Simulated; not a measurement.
# Bi4S4Br4, PBE: a self-consistent calculation at fixed positions

Program: an electronic-structure code (development build), plane waves with its own PAW datasets. The cell matches entry 1535795 of the Crystallography Open Database, at 1.010 times its volume per atom.

## Input

Lengths are in Å, energies in eV and positions fractional. Keys for the starting density, mixing and convergence are left out.

```yaml
crystal:
  lattice:
    - [8.046508, 0.0, 0.0]
    - [0.0, 9.732061, 0.0]
    - [0.0, 0.0, 4.023254]
  atoms:
    - { symbol: Bi, position: [0.138, 0.135, 0.25] }
    - { symbol: Bi, position: [0.862, 0.865, 0.75] }
    - { symbol: Bi, position: [0.638, 0.365, 0.25] }
    - { symbol: Bi, position: [0.362, 0.635, 0.75] }
    - { symbol: S, position: [0.8, 0.04, 0.25] }
    - { symbol: S, position: [0.2, 0.96, 0.75] }
    - { symbol: S, position: [0.3, 0.46, 0.25] }
    - { symbol: S, position: [0.7, 0.54, 0.75] }
    - { symbol: Br, position: [0.48, 0.82, 0.25] }
    - { symbol: Br, position: [0.52, 0.18, 0.75] }
    - { symbol: Br, position: [0.98, 0.68, 0.25] }
    - { symbol: Br, position: [0.02, 0.32, 0.75] }
kpoints:
  mp_grid: { grid: [3, 2, 5], shift: [0.5, 0.0, 0.5] }
magnetization:
  spin_polarized: false
scf:
  occupations: { method: fermi_dirac }
  lower_state_search: "off"
hamiltonian:
  pseudopotentials: { kind: paw }
  xc: pbe
basis:
  ecutwfc: 420
```

## Result

- Free energy: -64331.8513 eV per cell, -5360.9876 eV per atom (its zero depends on the PAW datasets)
- Energy extrapolated to zero smearing: -64331.8511 eV per cell
- Valence electrons: 112
- k-points at the start of the run: 12
- Spin: not polarised

Electrons near each atom are the smooth valence density's integral over a sphere (radii in Å: Bi 1.40, S 1.32, Br 1.40). The spheres may overlap, only waves up to 11 Å⁻¹ are summed, and the values aren't ionic charges.

| Atom | Electrons |
|---|---|
| Bi 1 | 12.64 |
| Bi 2 | 12.64 |
| Bi 3 | 12.64 |
| Bi 4 | 12.64 |
| S 5 | 5.25 |
| S 6 | 5.25 |
| S 7 | 5.25 |
| S 8 | 5.25 |
| Br 9 | 6.09 |
| Br 10 | 6.09 |
| Br 11 | 6.09 |
| Br 12 | 6.09 |

Long-wave Fourier components of the smooth valence density, as its integral over the cell times exp(-iG·r), in electrons:

| h k l | d, Å | Re | Im |
|---|---|---|---|
| 1 1 0 | 6.201 | 17.6 | 0.00 |
| 1 -1 0 | 6.201 | 17.6 | 0.00 |
| 0 2 0 | 4.866 | -2.95 | 0.00 |
| 1 2 0 | 4.164 | -22.0 | 0.00 |
| 1 -2 0 | 4.164 | 22.0 | 0.00 |
| 2 0 0 | 4.023 | -2.21 | 0.00 |
| 0 1 1 | 3.718 | -17.5 | 0.00 |
| 0 1 -1 | 3.718 | 17.5 | 0.00 |
| 2 1 0 | 3.718 | -29.6 | 0.00 |
| 2 -1 0 | 3.718 | 29.6 | 0.00 |
| 1 1 1 | 3.375 | -6.76 | 0.00 |
| 1 1 -1 | 3.375 | 6.76 | 0.00 |
| 1 -1 1 | 3.375 | -6.76 | 0.00 |
| 1 -1 -1 | 3.375 | 6.76 | 0.00 |

This state isn't known to be the ground state.
